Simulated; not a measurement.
# Cu2P2Na4, a composed functional: a self-consistent calculation at fixed positions

Program: an electronic-structure code (development build), plane waves with its own PAW datasets. The cell is strained, with displaced atoms. It was generated, and needn't be a real material.

## Input

Lengths are in Å, energies in eV and positions fractional. Keys for the starting density, mixing and convergence are left out.

```yaml
crystal:
  lattice:
    - [4.351915, 3.399982, -0.023675]
    - [4.331308, -3.374386, -0.050247]
    - [0.045188, -0.020177, -5.053373]
  atoms:
    - { symbol: Cu, position: [0.493504, 0.515279, 0.987827] }
    - { symbol: Cu, position: [0.509389, 0.496028, 0.504682] }
    - { symbol: P, position: [0.238407, 0.766925, 0.778626] }
    - { symbol: P, position: [0.786936, 0.230982, 0.261018] }
    - { symbol: Na, position: [0.721013, 0.97185, 0.731374] }
    - { symbol: Na, position: [0.325743, 0.028179, 0.234432] }
    - { symbol: Na, position: [0.958484, 0.688155, 0.250033] }
    - { symbol: Na, position: [0.05489, 0.294428, 0.739379] }
kpoints:
  mp_grid: { grid: [2, 2, 2], shift: [0, 0, 0] }
magnetization:
  spin_polarized: false
scf:
  occupations: { method: fermi_dirac }
hamiltonian:
  pseudopotentials: { kind: paw }
  xc:
    exchange: hjs_pbesol
    correlation: pbesol
    exx: { coeff: 0.297, omega: 0.173 }
basis:
  ecutwfc: 420
```

## Result

The hybrid ran on the mesh above. Its free energy and density were then corrected to a 4×4×4 mesh, by adding the change that a PBEsol run showed between the two meshes.

- Free energy: -20614.7564 eV per cell, -2576.8445 eV per atom (its zero depends on the PAW datasets)
- Valence electrons: 84
- k-points at the start of the run: 8
- Spin: not polarised

Electrons near each atom are the smooth valence density's integral over a sphere (radii in Å: Cu 1.40, P 1.39, Na 1.40). The spheres may overlap, only waves up to 11 Å⁻¹ are summed, and the values aren't ionic charges.

| Atom | Electrons |
|---|---|
| Cu 1 | 18.95 |
| Cu 2 | 18.77 |
| P 3 | 4.88 |
| P 4 | 4.60 |
| Na 5 | 8.35 |
| Na 6 | 8.35 |
| Na 7 | 8.37 |
| Na 8 | 8.37 |

Long-wave Fourier components of the smooth valence density, as the integral over the cell of the density times exp(-iG·r), in electrons:

| h k l | d, Å | Re | Im |
|---|---|---|---|
| 1 0 0 | 5.357 | -23.4 | 0.34 |
| 0 1 0 | 5.325 | -23.3 | 0.94 |
| 0 0 1 | 5.053 | -0.31 | 1.72 |
| 1 1 0 | 4.341 | 23.5 | -1.00 |
| 0 1 1 | 3.697 | 5.75 | 1.80 |
| 1 0 1 | 3.684 | -4.44 | -3.87 |
| 1 0 -1 | 3.667 | 3.27 | -3.22 |
| 0 1 -1 | 3.635 | -5.58 | 3.75 |
| 1 -1 0 | 3.387 | 23.4 | 1.57 |
| 1 1 1 | 3.321 | -0.57 | 2.30 |
| 1 1 -1 | 3.265 | 1.18 | -4.74 |
| 1 -1 -1 | 2.824 | 24.3 | -3.30 |
| 1 -1 1 | 2.803 | -25.3 | 5.84 |
| 2 0 0 | 2.678 | 25.9 | 1.93 |

This state isn't known to be the ground state.
